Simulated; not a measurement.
# K2H2F4, PBE: a self-consistent calculation at fixed positions

Program: an electronic-structure code (development build), plane waves with its own PAW datasets. The cell is a crystal's, with a point defect. It was generated, and needn't be a real material.

## Input

Lengths are in Å, energies in eV and positions fractional. Keys for the starting density, mixing and convergence are left out.

```yaml
crystal:
  lattice:
    - [-2.803489, 2.889259, 3.510745]
    - [2.837826, -2.816392, 3.478664]
    - [2.825161, 2.838064, -3.450075]
  atoms:
    - { symbol: K, position: [0.005634, 0.991302, 0.983959] }
    - { symbol: K, position: [0.511119, 0.512556, 0.025937] }
    - { symbol: H, position: [0.488569, 0.013946, 0.496851] }
    - { symbol: F, position: [0.99226, 0.487452, 0.497175] }
    - { symbol: H, position: [0.627398, 0.150638, 0.769332] }
    - { symbol: F, position: [0.153729, 0.367936, 0.490772] }
    - { symbol: F, position: [0.343461, 0.86122, 0.223522] }
    - { symbol: F, position: [0.855447, 0.647743, 0.503577] }
kpoints:
  mp_grid: { grid: [4, 4, 5], shift: [0.5, 0.5, 0.0] }
magnetization:
  spin_polarized: false
scf:
  occupations: { method: fermi_dirac }
  lower_state_search: "off"
hamiltonian:
  pseudopotentials: { kind: paw }
  xc: pbe
basis:
  ecutwfc: 420
```

## Result

- Free energy: -6321.4010 eV per cell, -790.1751 eV per atom (its zero depends on the PAW datasets)
- Energy extrapolated to zero smearing: -6321.4010 eV per cell
- Valence electrons: 48
- k-points at the start of the run: 40
- Spin: not polarised

Electrons near each atom are the smooth valence density's integral over a sphere (radii in Å: K 1.40, H 0.66, F 0.96). The spheres may overlap, only waves up to 11 Å⁻¹ are summed, and the values aren't ionic charges.

| Atom | Electrons |
|---|---|
| K 1 | 8.23 |
| K 2 | 8.14 |
| H 3 | 0.80 |
| F 4 | 8.52 |
| H 5 | 0.71 |
| F 6 | 7.68 |
| F 7 | 6.83 |
| F 8 | 7.54 |

Long-wave Fourier components of the smooth valence density, as its integral over the cell times exp(-iG·r), in electrons:

| h k l | d, Å | Re | Im |
|---|---|---|---|
| 1 0 0 | 4.475 | 8.56 | -4.29 |
| 0 1 0 | 4.421 | -8.62 | 4.83 |
| 0 1 -1 | 4.384 | 8.84 | 3.12 |
| 1 0 -1 | 4.378 | -7.03 | -4.92 |
| 0 0 1 | 4.042 | -5.33 | -5.83 |
| 1 -1 0 | 4.011 | 2.02 | -1.24 |
| 1 1 -1 | 3.494 | 36.2 | -0.26 |
| 1 -1 1 | 2.863 | 11.5 | 3.67 |
| 1 -1 -1 | 2.831 | 11.4 | -4.76 |
| 1 1 0 | 2.672 | -4.79 | -4.60 |
| 2 0 -1 | 2.645 | 1.51 | -2.64 |
| 0 2 -1 | 2.625 | -0.48 | -0.58 |
| 1 1 -2 | 2.615 | -6.08 | 4.99 |
| 1 0 1 | 2.424 | -14.9 | 2.41 |

This state isn't known to be the ground state.
